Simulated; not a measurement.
# Sr2BeSbO6, PBEsol with spin-orbit coupling: a self-consistent calculation at fixed positions

Program: an electronic-structure code (development build), plane waves with its own PAW datasets. The cell is a known structure type with other elements put in, at an estimated volume. It was generated, and needn't be a real material.

## Input

Lengths are in Å, energies in eV and positions fractional. Keys for the starting density, mixing and convergence are left out.

```yaml
crystal:
  lattice:
    - [2.822969, 1.62984, 4.592598]
    - [-2.822969, 1.62984, 4.592598]
    - [0.0, -3.259681, 4.592598]
  atoms:
    - { symbol: Sr, position: [0.2511, 0.2511, 0.2511] }
    - { symbol: Sr, position: [0.7489, 0.7489, 0.7489] }
    - { symbol: Be, position: [0.0, 0.0, 0.0] }
    - { symbol: Sb, position: [0.5, 0.5, 0.5] }
    - { symbol: O, position: [0.76354, 0.69998, 0.26791] }
    - { symbol: O, position: [0.26791, 0.76354, 0.69998] }
    - { symbol: O, position: [0.69998, 0.26791, 0.76354] }
    - { symbol: O, position: [0.23646, 0.30002, 0.73209] }
    - { symbol: O, position: [0.73209, 0.23646, 0.30002] }
    - { symbol: O, position: [0.30002, 0.73209, 0.23646] }
kpoints:
  mp_grid: { grid: [4, 4, 4], shift: [0.5, 0.5, 0.5] }
magnetization:
  noncollinear: true
  spin_orbit: true
scf:
  occupations: { method: fermi_dirac }
hamiltonian:
  pseudopotentials: { kind: paw_fr }
  xc: pbesol
basis:
  ecutwfc: 420
```

## Result

- Free energy: -16854.9588 eV per cell, -1685.4959 eV per atom (its zero depends on the PAW datasets)
- Energy extrapolated to zero smearing: -16854.8606 eV per cell
- Valence electrons: 73
- k-points at the start of the run: 12
- Spin: spinor wavefunctions, with every site's spin moment under 0.01 μB

Electrons near each atom are the smooth valence density's integral over a sphere (radii in Å: Sr 1.40, Be 1.31, Sb 1.40, O 0.95). The spheres may overlap, only waves up to 11 Å⁻¹ are summed, and the values aren't ionic charges.

| Atom | Electrons |
|---|---|
| Sr 1 | 8.03 |
| Sr 2 | 8.03 |
| Be 3 | 1.34 |
| Sb 4 | 15.32 |
| O 5 | 5.72 |
| O 6 | 5.72 |
| O 7 | 5.72 |
| O 8 | 5.72 |
| O 9 | 5.72 |
| O 10 | 5.72 |

Long-wave Fourier components of the smooth valence density, as its integral over the cell times exp(-iG·r), in electrons:

| h k l | d, Å | Re | Im |
|---|---|---|---|
| 1 0 0 | 4.608 | -14.1 | 0.00 |
| 0 0 1 | 4.608 | -14.1 | 0.00 |
| 0 1 0 | 4.608 | -14.1 | 0.00 |
| 1 1 1 | 4.593 | -13.9 | 0.00 |
| 1 0 1 | 3.987 | 9.22 | 0.00 |
| 1 1 0 | 3.987 | 9.22 | 0.00 |
| 0 1 1 | 3.987 | 9.22 | 0.00 |
| 0 1 -1 | 2.823 | 8.59 | 0.00 |
| 1 0 -1 | 2.823 | 8.59 | 0.00 |
| 1 -1 0 | 2.823 | 8.59 | 0.00 |
| 2 1 1 | 2.816 | 9.26 | 0.00 |
| 1 1 2 | 2.816 | 9.26 | 0.00 |
| 1 2 1 | 2.816 | 9.26 | 0.00 |
| 1 1 -1 | 2.407 | -6.22 | 0.00 |

This state isn't known to be the ground state.
